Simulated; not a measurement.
# Sn3Ag3Lu3, a composed functional: a self-consistent calculation at fixed positions

Program: an electronic-structure code (development build), plane waves with its own PAW datasets. The cell is a known structure type with other elements put in, at an estimated volume, with no exact symmetry. It was generated, and needn't be a real material.

## Input

Lengths are in Å, energies in eV and positions fractional. Keys for the starting density, mixing and convergence are left out.

```yaml
crystal:
  lattice:
    - [3.65092738, 6.38547421, -0.0459962]
    - [-3.60251836, 6.35752512, 0.07322491]
    - [-0.07040186, 0.00928366, 4.26523363]
  atoms:
    - { symbol: Sn, position: [0.00657, 0.00069, 0.002512] }
    - { symbol: Ag, position: [0.248886, 0.757894, 0.497829] }
    - { symbol: Ag, position: [0.75643, 0.998884, 0.50335] }
    - { symbol: Ag, position: [0.007686, 0.251126, 0.506766] }
    - { symbol: Lu, position: [0.578105, 0.422243, 0.007739] }
    - { symbol: Lu, position: [0.41972, 0.003046, 0.005826] }
    - { symbol: Lu, position: [0.002521, 0.581759, 0.002316] }
    - { symbol: Sn, position: [0.333184, 0.334431, 0.505035] }
    - { symbol: Sn, position: [0.666759, 0.671538, 0.498923] }
kpoints:
  mp_grid: { grid: [3, 3, 4], shift: [0.5, 0.0, 0.0] }
magnetization:
  spin_polarized: false
scf:
  occupations: { method: fermi_dirac, width: 0.0268 }
  lower_state_search: "off"
hamiltonian:
  pseudopotentials: { kind: paw }
  xc:
    exchange: { pbe: { weight: 1.0, kappa: 0.743, mu: 0.147 } }
    correlation: pbesol
basis:
  ecutwfc: 420
```

## Result

- Free energy: -84471.9921 eV per cell, -9385.7769 eV per atom (its zero depends on the PAW datasets)
- Energy extrapolated to zero smearing: -84471.9895 eV per cell
- Valence electrons: 174
- k-points at the start of the run: 19
- Spin: not polarised

Electrons near each atom are the smooth valence density's integral over a sphere (radii in Å: Sn 1.40, Ag 1.40, Lu 1.40). The spheres may overlap, only waves up to 11 Å⁻¹ are summed, and the values aren't ionic charges.

| Atom | Electrons |
|---|---|
| Sn 1 | 12.48 |
| Ag 2 | 18.17 |
| Ag 3 | 18.15 |
| Ag 4 | 18.17 |
| Lu 5 | 22.83 |
| Lu 6 | 22.87 |
| Lu 7 | 22.85 |
| Sn 8 | 12.55 |
| Sn 9 | 12.54 |

Long-wave Fourier components of the smooth valence density, as the integral over the cell of the density times exp(-iG·r), in electrons:

| h k l | d, Å | Re | Im |
|---|---|---|---|
| 1 1 0 | 6.371 | -0.37 | -0.22 |
| 1 0 0 | 6.323 | 0.88 | -1.98 |
| 0 1 0 | 6.281 | 1.15 | 0.34 |
| 0 0 1 | 4.263 | 4.18 | -1.16 |
| 2 1 0 | 3.677 | -10.1 | 6.10 |
| 1 2 0 | 3.653 | -8.09 | -5.62 |
| 1 -1 0 | 3.625 | -6.89 | -6.57 |
| 1 0 -1 | 3.579 | -10.1 | -1.72 |
| 0 1 1 | 3.579 | -9.47 | 0.12 |
| 1 1 1 | 3.551 | -9.08 | 0.11 |
| 1 1 -1 | 3.536 | -8.65 | 1.20 |
| 1 0 1 | 3.492 | -10.2 | 1.24 |
| 0 1 -1 | 3.478 | -11.0 | -0.61 |
| 2 2 0 | 3.186 | 23.6 | -0.16 |

This state isn't known to be the ground state.
